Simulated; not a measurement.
# Ca2Tl6, PBE: a self-consistent calculation at fixed positions

Program: an electronic-structure code (development build), plane waves with its own PAW datasets. The cell is a slab in vacuum. It was generated, and needn't be a real material.

## Input

Lengths are in Å, energies in eV and positions fractional. Keys for the starting density, mixing and convergence are left out.

```yaml
crystal:
  lattice:
    - [4.671231, 0.0, 0.0]
    - [0.001613, -4.673424, 0.0]
    - [0.0, 0.0, 21.480762]
  atoms:
    - { symbol: Ca, position: [0.012999, 0.968773, 0.150606] }
    - { symbol: Ca, position: [0.951653, 0.038233, 0.379666] }
    - { symbol: Tl, position: [0.515172, 0.57379, 0.156937] }
    - { symbol: Tl, position: [0.517296, 0.525393, 0.365278] }
    - { symbol: Tl, position: [0.481475, 0.035687, 0.041764] }
    - { symbol: Tl, position: [0.456023, 0.996919, 0.271072] }
    - { symbol: Tl, position: [0.074848, 0.553022, 0.043564] }
    - { symbol: Tl, position: [0.006601, 0.470512, 0.250153] }
kpoints:
  mp_grid: { grid: [4, 4, 1], shift: [0.5, 0.5, 0.0] }
magnetization:
  spin_polarized: false
scf:
  occupations: { method: fermi_dirac }
  lower_state_search: "off"
hamiltonian:
  pseudopotentials: { kind: paw }
  xc: pbe
basis:
  ecutwfc: 420
```

## Result

- Free energy: -72298.0905 eV per cell, -9037.2613 eV per atom (its zero depends on the PAW datasets)
- Energy extrapolated to zero smearing: -72298.0057 eV per cell
- Valence electrons: 98
- k-points at the start of the run: 8
- Spin: not polarised

Electrons near each atom are the smooth valence density's integral over a sphere (radii in Å: Ca 1.40, Tl 1.40). The spheres may overlap, only waves up to 11 Å⁻¹ are summed, and the values aren't ionic charges.

| Atom | Electrons |
|---|---|
| Ca 1 | 8.55 |
| Ca 2 | 8.39 |
| Tl 3 | 11.39 |
| Tl 4 | 11.34 |
| Tl 5 | 11.28 |
| Tl 6 | 11.36 |
| Tl 7 | 11.30 |
| Tl 8 | 11.35 |

Long-wave Fourier components of the smooth valence density, as its integral over the cell times exp(-iG·r), in electrons:

| h k l | d, Å | Re | Im |
|---|---|---|---|
| 0 0 1 | 21.481 | 20.2 | -67.3 |
| 0 0 2 | 10.740 | -11.8 | -7.94 |
| 0 0 3 | 7.160 | 15.9 | -12.3 |
| 0 0 4 | 5.370 | -2.31 | -13.0 |
| 0 1 0 | 4.673 | -3.55 | 5.05 |
| 1 0 0 | 4.671 | -5.68 | -5.00 |
| 0 1 1 | 4.567 | 3.21 | 7.96 |
| 0 1 -1 | 4.567 | -3.69 | 0.87 |
| 1 0 1 | 4.565 | -1.27 | -2.87 |
| 1 0 -1 | 4.565 | 2.52 | -11.2 |
| 0 0 5 | 4.296 | 10.7 | -5.86 |
| 0 1 2 | 4.285 | 8.81 | 1.17 |
| 0 1 -2 | 4.285 | -3.01 | -1.17 |
| 1 0 2 | 4.284 | -3.76 | -4.56 |

This state isn't known to be the ground state.
